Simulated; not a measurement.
# Cr5Au, r2SCAN: a self-consistent calculation at fixed positions

Program: an electronic-structure code (development build), plane waves with its own PAW datasets. The cell is a known structure type with other elements put in, at an estimated volume. It was generated, and needn't be a real material.

## Input

Lengths are in Å, energies in eV and positions fractional. Keys for the starting density, mixing and convergence are left out.

```yaml
crystal:
  lattice:
    - [0.0, 3.407472, 3.407472]
    - [3.407472, 0.0, 3.407472]
    - [3.407472, 3.407472, 0.0]
  atoms:
    - { symbol: Cr, position: [0.625, 0.625, 0.625] }
    - { symbol: Cr, position: [0.125, 0.625, 0.625] }
    - { symbol: Cr, position: [0.625, 0.625, 0.125] }
    - { symbol: Cr, position: [0.625, 0.125, 0.625] }
    - { symbol: Au, position: [0.0, 0.0, 0.0] }
    - { symbol: Cr, position: [0.25, 0.25, 0.25] }
kpoints:
  mp_grid: { grid: [5, 5, 5], shift: [0.0, 0.0, 0.0] }
magnetization:
  spin_polarized: false
scf:
  occupations: { method: fermi_dirac, width: 0.0958 }
  lower_state_search: "off"
hamiltonian:
  pseudopotentials: { kind: paw }
  xc: r2scan
basis:
  ecutwfc: 500
```

## Result

- Free energy: -30073.8649 eV per cell, -5012.3108 eV per atom (its zero depends on the PAW datasets)
- Energy extrapolated to zero smearing: -30073.7745 eV per cell
- Valence electrons: 89
- k-points at the start of the run: 10
- Spin: not polarised

Electrons near each atom are the smooth valence density's integral over a sphere (radii in Å: Cr 1.40, Au 1.40). The spheres may overlap, only waves up to 11 Å⁻¹ are summed, and the values aren't ionic charges.

| Atom | Electrons |
|---|---|
| Cr 1 | 13.92 |
| Cr 2 | 13.92 |
| Cr 3 | 13.92 |
| Cr 4 | 13.92 |
| Au 5 | 18.05 |
| Cr 6 | 13.27 |

Long-wave Fourier components of the smooth valence density, as its integral over the cell times exp(-iG·r), in electrons:

| h k l | d, Å | Re | Im |
|---|---|---|---|
| 0 0 1 | 3.935 | -1.32 | 4.56 |
| 0 1 0 | 3.935 | -1.32 | 4.56 |
| 1 0 0 | 3.935 | -1.32 | 4.56 |
| 1 1 1 | 3.935 | -1.32 | -4.56 |
| 0 1 1 | 3.408 | 2.80 | 0.00 |
| 1 0 1 | 3.408 | 2.80 | 0.00 |
| 1 1 0 | 3.408 | 2.80 | 0.00 |
| 0 1 -1 | 2.409 | 17.2 | 0.00 |
| 1 0 -1 | 2.409 | 17.2 | 0.00 |
| 1 1 2 | 2.409 | 17.2 | 0.00 |
| 1 2 1 | 2.409 | 17.2 | 0.00 |
| 1 -1 0 | 2.409 | 17.2 | 0.00 |
| 2 1 1 | 2.409 | 17.2 | 0.00 |
| 0 1 2 | 2.055 | 16.8 | 16.1 |

This state isn't known to be the ground state.
